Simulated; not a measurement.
# NiSbDy, r2SCAN: a self-consistent calculation at fixed positions

Program: an electronic-structure code (development build), plane waves with its own PAW datasets. The cell is strained, with displaced atoms. It was generated, and needn't be a real material.

## Input

Lengths are in Å, energies in eV and positions fractional. Keys for the starting density, mixing and convergence are left out.

```yaml
crystal:
  lattice:
    - [0.000157, 3.161685, 3.165654]
    - [3.168317, -0.005713, 3.171523]
    - [3.160312, 3.15955, 0.002292]
  atoms:
    - { symbol: Ni, position: [0.292483, 0.292929, 0.21076] }
    - { symbol: Sb, position: [0.963998, 0.988312, 0.046294] }
    - { symbol: Dy, position: [0.469811, 0.518525, 0.49177] }
kpoints:
  mp_grid: { grid: [5, 5, 5], shift: [0.5, 0.5, 0.5] }
magnetization:
  spin_polarized: true
scf:
  occupations: { method: fermi_dirac }
hamiltonian:
  pseudopotentials: { kind: paw }
  xc: r2scan
basis:
  ecutwfc: 500
```

## Result

- Free energy: -22964.9896 eV per cell, -7654.9965 eV per atom (its zero depends on the PAW datasets)
- Energy extrapolated to zero smearing: -22964.9682 eV per cell
- Valence electrons: 53
- k-points at the start of the run: 63
- Spin: collinear
- Total spin moment of the cell: about 4.9 μB

Electrons near each atom are the smooth valence density's integral over a sphere (radii in Å: Ni 1.38, Sb 1.40, Dy 1.40). The spheres may overlap, only waves up to 11 Å⁻¹ are summed, and the values aren't ionic charges. The spin moments are the program's own, from other spheres that don't overlap.

| Atom | Electrons | Spin moment, μB |
|---|---|---|
| Ni 1 | 17.92 | 0.00 |
| Sb 2 | 13.36 | -0.01 |
| Dy 3 | 17.93 | 4.87 |

Long-wave Fourier components of the smooth valence density, as its integral over the cell times exp(-iG·r), in electrons:

| h k l | d, Å | Re | Im |
|---|---|---|---|
| 0 1 0 | 3.662 | -7.81 | -11.9 |
| 1 1 1 | 3.653 | 0.51 | 12.6 |
| 1 0 0 | 3.653 | -7.87 | -14.7 |
| 0 0 1 | 3.650 | -0.68 | -18.1 |
| 1 1 0 | 3.167 | 9.84 | 10.9 |
| 0 1 1 | 3.164 | 8.03 | -2.52 |
| 1 0 1 | 3.163 | 7.87 | 2.81 |
| 1 2 1 | 2.241 | 26.0 | -5.48 |
| 1 -1 0 | 2.240 | 27.3 | 3.97 |
| 0 1 -1 | 2.240 | 25.7 | -4.94 |
| 2 1 1 | 2.237 | 25.4 | -1.54 |
| 1 0 -1 | 2.236 | 25.3 | -1.04 |
| 1 1 2 | 2.234 | 27.3 | -0.64 |
| 1 2 0 | 1.912 | 4.35 | 9.24 |

This state isn't known to be the ground state. An open f shell has many self-consistent states, and a run often ends in a higher one.
